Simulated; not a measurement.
# Ba2Cu3Br2O4, PBE: a self-consistent calculation at fixed positions

Program: an electronic-structure code (development build), plane waves with its own PAW datasets. The cell is strained, with displaced atoms. It was generated, and needn't be a real material.

## Input

Lengths are in Å, energies in eV and positions fractional. Keys for the starting density, mixing and convergence are left out.

```yaml
crystal:
  lattice:
    - [-0.015526, 5.669484, -0.070158]
    - [5.684268, -0.015526, -0.000128]
    - [2.834539, 2.919165, -7.543375]
  atoms:
    - { symbol: Ba, position: [0.355002, 0.3976, 0.250459] }
    - { symbol: Ba, position: [0.62619, 0.567962, 0.749433] }
    - { symbol: Cu, position: [0.521474, 0.023941, 0.966741] }
    - { symbol: Cu, position: [0.079749, 0.512875, 0.965788] }
    - { symbol: Cu, position: [0.018666, 0.930567, 0.024552] }
    - { symbol: Br, position: [0.759321, 0.256334, 0.47513] }
    - { symbol: Br, position: [0.230219, 0.736491, 0.477172] }
    - { symbol: O, position: [0.242835, 0.23523, 0.005305] }
    - { symbol: O, position: [0.234321, 0.749608, 0.015358] }
    - { symbol: O, position: [0.734236, 0.739615, 0.992675] }
    - { symbol: O, position: [0.725853, 0.242716, 0.989615] }
kpoints:
  mp_grid: { grid: [4, 4, 3], shift: [0.5, 0.0, 0.0] }
magnetization:
  spin_polarized: false
scf:
  occupations: { method: fermi_dirac }
  lower_state_search: "off"
hamiltonian:
  pseudopotentials: { kind: paw }
  xc: pbe
basis:
  ecutwfc: 420
```

## Result

- Free energy: -39613.7037 eV per cell, -3601.2458 eV per atom (its zero depends on the PAW datasets)
- Energy extrapolated to zero smearing: -39613.6379 eV per cell
- Valence electrons: 115
- k-points at the start of the run: 24
- Spin: not polarised

Electrons near each atom are the smooth valence density's integral over a sphere (radii in Å: Ba 1.40, Cu 1.40, Br 1.40, O 0.95). The spheres may overlap, only waves up to 11 Å⁻¹ are summed, and the values aren't ionic charges.

| Atom | Electrons |
|---|---|
| Ba 1 | 7.39 |
| Ba 2 | 7.40 |
| Cu 3 | 19.07 |
| Cu 4 | 19.00 |
| Cu 5 | 19.47 |
| Br 6 | 6.10 |
| Br 7 | 6.11 |
| O 8 | 5.65 |
| O 9 | 5.86 |
| O 10 | 5.54 |
| O 11 | 5.58 |

Long-wave Fourier components of the smooth valence density, as its integral over the cell times exp(-iG·r), in electrons:

| h k l | d, Å | Re | Im |
|---|---|---|---|
| 0 0 1 | 7.506 | 63.8 | 2.83 |
| 1 0 1 | 5.346 | 2.87 | -11.5 |
| 0 1 1 | 5.316 | 11.2 | 2.78 |
| 0 1 0 | 5.316 | 3.55 | 4.74 |
| 1 0 0 | 5.260 | 6.63 | -8.36 |
| 1 -1 0 | 4.025 | -15.8 | -3.81 |
| 1 1 1 | 4.003 | -13.5 | 9.36 |
| 1 0 2 | 3.798 | 19.0 | -11.6 |
| 0 1 2 | 3.756 | 25.0 | 1.46 |
| 0 1 -1 | 3.756 | 18.1 | 8.21 |
| 0 0 2 | 3.753 | 61.7 | 10.4 |
| 1 0 -1 | 3.706 | 19.7 | -3.81 |
| 1 -1 1 | 3.573 | -8.03 | -10.1 |
| 1 1 2 | 3.558 | -9.89 | 2.35 |

This state isn't known to be the ground state.
